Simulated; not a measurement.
# Ni2Si2La, a composed functional: a self-consistent calculation at fixed positions

Program: an electronic-structure code (development build), plane waves with its own PAW datasets. The cell is a known structure type with other elements put in, then strained and with its atoms displaced. It was generated, and needn't be a real material.

## Input

Lengths are in Å, energies in eV and positions fractional. Keys for the starting density, mixing and convergence are left out.

```yaml
crystal:
  lattice:
    - [-0.079011, 4.04739, 0.029364]
    - [4.074451, -0.079011, -0.037102]
    - [2.042723, 1.948573, -4.920018]
  atoms:
    - { symbol: Ni, position: [0.230273, 0.776163, 0.469919] }
    - { symbol: Ni, position: [0.750257, 0.244373, 0.519801] }
    - { symbol: Si, position: [0.319922, 0.337853, 0.259359] }
    - { symbol: Si, position: [0.655188, 0.648719, 0.727049] }
    - { symbol: La, position: [0.954543, 0.990403, 0.001583] }
kpoints:
  mp_grid: { grid: [3, 3, 3], shift: [0, 0, 0] }
magnetization:
  spin_polarized: false
scf:
  occupations: { method: fermi_dirac }
hamiltonian:
  pseudopotentials: { kind: paw }
  xc: { exchange: pbesol, correlation: pbesol, exx: { coeff: 0.084 } }
basis:
  ecutwfc: 420
```

## Result

The hybrid ran on the mesh above. Its free energy and density were then corrected to a 5×5×4 mesh, by adding the change that a PBEsol run showed between the two meshes.

- Free energy: -19035.6978 eV per cell, -3807.1396 eV per atom (its zero depends on the PAW datasets)
- Valence electrons: 55
- k-points at the start of the run: 14
- Spin: not polarised

Electrons near each atom are the smooth valence density's integral over a sphere (radii in Å: Ni 1.38, Si 1.40, La 1.40). The spheres may overlap, only waves up to 11 Å⁻¹ are summed, and the values aren't ionic charges.

| Atom | Electrons |
|---|---|
| Ni 1 | 18.04 |
| Ni 2 | 18.00 |
| Si 3 | 3.78 |
| Si 4 | 3.69 |
| La 5 | 8.29 |

Long-wave Fourier components of the smooth valence density, as its integral over the cell times exp(-iG·r), in electrons:

| h k l | d, Å | Re | Im |
|---|---|---|---|
| 0 0 1 | 4.915 | -25.0 | -1.13 |
| 0 1 1 | 3.786 | 4.55 | -0.01 |
| 1 0 0 | 3.759 | 5.49 | 1.57 |
| 0 1 0 | 3.738 | 6.57 | 0.06 |
| 1 0 1 | 3.722 | -4.07 | 0.56 |
| 1 -1 0 | 2.927 | -20.7 | -2.45 |
| 1 1 1 | 2.816 | -21.3 | 0.67 |
| 0 1 2 | 2.575 | -1.54 | 0.25 |
| 1 0 -1 | 2.564 | 6.26 | 0.96 |
| 1 -1 -1 | 2.540 | 27.3 | 2.99 |
| 0 1 -1 | 2.531 | -2.49 | 0.83 |
| 1 0 2 | 2.529 | 12.5 | 2.01 |
| 1 -1 1 | 2.490 | 25.6 | 4.25 |
| 0 0 2 | 2.458 | 24.7 | 1.36 |

This state isn't known to be the ground state.
